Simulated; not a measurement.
# Mo2Pt4, PBE: a self-consistent calculation at fixed positions

Program: an electronic-structure code (development build), plane waves with its own PAW datasets. The cell is disordered. It was generated, and needn't be a real material.

## Input

Lengths are in Å, energies in eV and positions fractional. Keys for the starting density, mixing and convergence are left out.

```yaml
crystal:
  lattice:
    - [5.01559, -0.013006, -0.868884]
    - [-0.585355, 4.403356, 0.793583]
    - [0.806008, 0.979513, 4.242573]
  atoms:
    - { symbol: Mo, position: [0.022942, 0.099892, 0.325373] }
    - { symbol: Mo, position: [0.348426, 0.226619, 0.776902] }
    - { symbol: Pt, position: [0.255543, 0.67275, 0.236129] }
    - { symbol: Pt, position: [0.595061, 0.336437, 0.233171] }
    - { symbol: Pt, position: [0.996812, 0.561441, 0.790894] }
    - { symbol: Pt, position: [0.590138, 0.793542, 0.722104] }
kpoints:
  mp_grid: { grid: [4, 4, 5], shift: [0.0, 0.5, 0.5] }
magnetization:
  spin_polarized: false
scf:
  occupations: { method: fermi_dirac }
  lower_state_search: "off"
hamiltonian:
  pseudopotentials: { kind: paw }
  xc: pbe
basis:
  ecutwfc: 420
```

## Result

- Free energy: -60001.1672 eV per cell, -10000.1945 eV per atom (its zero depends on the PAW datasets)
- Energy extrapolated to zero smearing: -60001.0813 eV per cell
- Valence electrons: 100
- k-points at the start of the run: 40
- Spin: not polarised

Electrons near each atom are the smooth valence density's integral over a sphere (radii in Å: Mo 1.40, Pt 1.40). The spheres may overlap, only waves up to 11 Å⁻¹ are summed, and the values aren't ionic charges.

| Atom | Electrons |
|---|---|
| Mo 1 | 13.02 |
| Mo 2 | 13.13 |
| Pt 3 | 17.56 |
| Pt 4 | 17.55 |
| Pt 5 | 17.50 |
| Pt 6 | 17.50 |

Long-wave Fourier components of the smooth valence density, as its integral over the cell times exp(-iG·r), in electrons:

| h k l | d, Å | Re | Im |
|---|---|---|---|
| 1 0 0 | 5.009 | -5.89 | -8.83 |
| 0 1 0 | 4.141 | -12.7 | 2.81 |
| 0 0 1 | 4.117 | 0.82 | 0.43 |
| 0 1 1 | 3.673 | -20.0 | -1.03 |
| 1 -1 0 | 3.513 | -4.77 | -1.25 |
| 1 0 1 | 3.312 | -6.83 | -2.50 |
| 1 -1 -1 | 3.093 | -3.18 | -9.18 |
| 1 0 -1 | 3.063 | 4.69 | -1.41 |
| 1 1 0 | 2.945 | -0.01 | 3.92 |
| 1 1 1 | 2.846 | 1.40 | -40.4 |
| 2 0 0 | 2.504 | 11.0 | -11.4 |
| 0 1 -1 | 2.496 | 3.16 | 0.32 |
| 1 -1 1 | 2.387 | -7.28 | -2.42 |
| 2 -1 0 | 2.335 | -4.59 | 5.47 |

This state isn't known to be the ground state.
